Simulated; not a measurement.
# Ni2Ag2Be3Co3, a composed functional: a self-consistent calculation at fixed positions

Program: an electronic-structure code (development build), plane waves with its own PAW datasets. The cell is a stack of two films. It was generated, and needn't be a real material.

## Input

Lengths are in Å, energies in eV and positions fractional. Keys for the starting density, mixing and convergence are left out.

```yaml
crystal:
  lattice:
    - [2.831247, 0.000797, 0.014666]
    - [-0.000797, -2.806155, 0.018616]
    - [0.075091, -0.095316, 13.945685]
  atoms:
    - { symbol: Ni, position: [0.217584, 0.453586, 0.038815] }
    - { symbol: Ni, position: [0.193147, 0.427395, 0.305866] }
    - { symbol: Ag, position: [0.578908, 0.050466, 0.183985] }
    - { symbol: Ag, position: [0.580578, 0.961365, 0.393493] }
    - { symbol: Be, position: [0.907939, 0.870331, 0.632491] }
    - { symbol: Be, position: [0.93278, 0.830947, 0.77368] }
    - { symbol: Be, position: [0.994413, 0.834594, 0.94108] }
    - { symbol: Co, position: [0.392507, 0.290255, 0.540029] }
    - { symbol: Co, position: [0.5194, 0.245571, 0.702577] }
    - { symbol: Co, position: [0.35107, 0.265653, 0.849076] }
kpoints:
  mp_grid: { grid: [6, 6, 2], shift: [0.0, 0.0, 0.0] }
magnetization:
  spin_polarized: false
scf:
  occupations: { method: fermi_dirac }
  lower_state_search: "off"
hamiltonian:
  pseudopotentials: { kind: paw }
  xc: { exchange: { slater: 0.15, b88: 0.85 }, correlation: lyp }
basis:
  ecutwfc: 420
```

## Result

- Free energy: -42442.5841 eV per cell, -4244.2584 eV per atom (its zero depends on the PAW datasets)
- Energy extrapolated to zero smearing: -42442.4042 eV per cell
- Valence electrons: 131
- k-points at the start of the run: 40
- Spin: not polarised

Electrons near each atom are the smooth valence density's integral over a sphere (radii in Å: Ni 1.38, Ag 1.40, Be 1.31, Co 1.39). The spheres may overlap, only waves up to 11 Å⁻¹ are summed, and the values aren't ionic charges.

| Atom | Electrons |
|---|---|
| Ni 1 | 17.64 |
| Ni 2 | 18.44 |
| Ag 3 | 18.33 |
| Ag 4 | 18.81 |
| Be 5 | 3.04 |
| Be 6 | 3.12 |
| Be 7 | 2.75 |
| Co 8 | 16.78 |
| Co 9 | 17.64 |
| Co 10 | 17.27 |

Long-wave Fourier components of the smooth valence density, as its integral over the cell times exp(-iG·r), in electrons:

| h k l | d, Å | Re | Im |
|---|---|---|---|
| 0 0 1 | 13.944 | -6.56 | -11.8 |
| 0 0 2 | 6.972 | -10.6 | 5.53 |
| 0 0 3 | 4.648 | 4.91 | -6.03 |
| 0 0 4 | 3.486 | -1.60 | -12.9 |
| 1 0 0 | 2.831 | -41.3 | -29.3 |
| 0 1 0 | 2.806 | -4.31 | -45.3 |
| 0 0 5 | 2.789 | -1.21 | -0.90 |
| 1 0 1 | 2.780 | 15.8 | -17.1 |
| 1 0 -1 | 2.769 | 11.7 | -1.83 |
| 0 1 1 | 2.758 | 5.01 | -1.28 |
| 0 1 -1 | 2.744 | -25.8 | 6.67 |
| 1 0 2 | 2.633 | 14.2 | -5.26 |
| 0 1 2 | 2.615 | -13.7 | 8.51 |
| 1 0 -2 | 2.614 | 0.05 | -12.9 |

This state isn't known to be the ground state.
